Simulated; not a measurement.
# LuO6RuBa2, r2SCAN: a self-consistent calculation at fixed positions

Program: an electronic-structure code (development build), plane waves with its own PAW datasets. The cell is strained, with displaced atoms. It was generated, and needn't be a real material.

## Input

Lengths are in Å, energies in eV and positions fractional. Keys for the starting density, mixing and convergence are left out.

```yaml
crystal:
  lattice:
    - [-0.066083, 4.165597, 4.206474]
    - [4.090401, 0.035816, 4.104575]
    - [4.067537, 4.040835, 0.058679]
  atoms:
    - { symbol: Lu, position: [0.988298, 0.965054, 0.030599] }
    - { symbol: O, position: [0.774184, 0.256068, 0.264329] }
    - { symbol: O, position: [0.280836, 0.66994, 0.266581] }
    - { symbol: O, position: [0.238962, 0.761997, 0.706521] }
    - { symbol: O, position: [0.734381, 0.31294, 0.757121] }
    - { symbol: O, position: [0.241088, 0.247847, 0.778852] }
    - { symbol: O, position: [0.733418, 0.725453, 0.257626] }
    - { symbol: Ru, position: [0.500576, 0.465308, 0.507039] }
    - { symbol: Ba, position: [0.206541, 0.317254, 0.208507] }
    - { symbol: Ba, position: [0.777915, 0.755569, 0.745718] }
kpoints:
  mp_grid: { grid: [4, 4, 4], shift: [0.5, 0.0, 0.0] }
magnetization:
  spin_polarized: false
scf:
  occupations: { method: fermi_dirac, width: 0.0198 }
  lower_state_search: "off"
hamiltonian:
  pseudopotentials: { kind: paw }
  xc: r2scan
basis:
  ecutwfc: 500
```

## Result

- Free energy: -35983.9077 eV per cell, -3598.3908 eV per atom (its zero depends on the PAW datasets)
- Energy extrapolated to zero smearing: -35983.9005 eV per cell
- Valence electrons: 97
- k-points at the start of the run: 32
- Spin: not polarised

Electrons near each atom are the smooth valence density's integral over a sphere (radii in Å: Lu 1.40, O 0.95, Ru 1.40, Ba 1.40). The spheres may overlap, only waves up to 11 Å⁻¹ are summed, and the values aren't ionic charges.

| Atom | Electrons |
|---|---|
| Lu 1 | 23.37 |
| O 2 | 5.76 |
| O 3 | 5.77 |
| O 4 | 5.70 |
| O 5 | 5.68 |
| O 6 | 5.70 |
| O 7 | 5.76 |
| Ru 8 | 15.76 |
| Ba 9 | 7.48 |
| Ba 10 | 7.42 |

Long-wave Fourier components of the smooth valence density, as its integral over the cell times exp(-iG·r), in electrons:

| h k l | d, Å | Re | Im |
|---|---|---|---|
| 1 0 0 | 4.856 | 10.5 | 1.71 |
| 1 1 1 | 4.753 | 4.87 | -0.08 |
| 0 1 0 | 4.698 | 0.57 | 2.06 |
| 0 0 1 | 4.663 | 7.86 | -3.40 |
| 1 1 0 | 4.124 | 30.0 | 7.53 |
| 0 1 1 | 4.111 | 30.4 | 2.60 |
| 1 0 1 | 4.082 | 31.7 | -3.46 |
| 2 1 1 | 2.959 | 22.9 | 4.11 |
| 1 -1 0 | 2.928 | 24.2 | -2.30 |
| 1 0 -1 | 2.926 | 23.3 | 3.93 |
| 1 2 1 | 2.897 | 20.1 | 6.40 |
| 1 1 2 | 2.866 | 23.9 | 0.24 |
| 0 1 -1 | 2.846 | 21.5 | 2.90 |
| 2 1 0 | 2.523 | 9.17 | 3.93 |

This state isn't known to be the ground state.
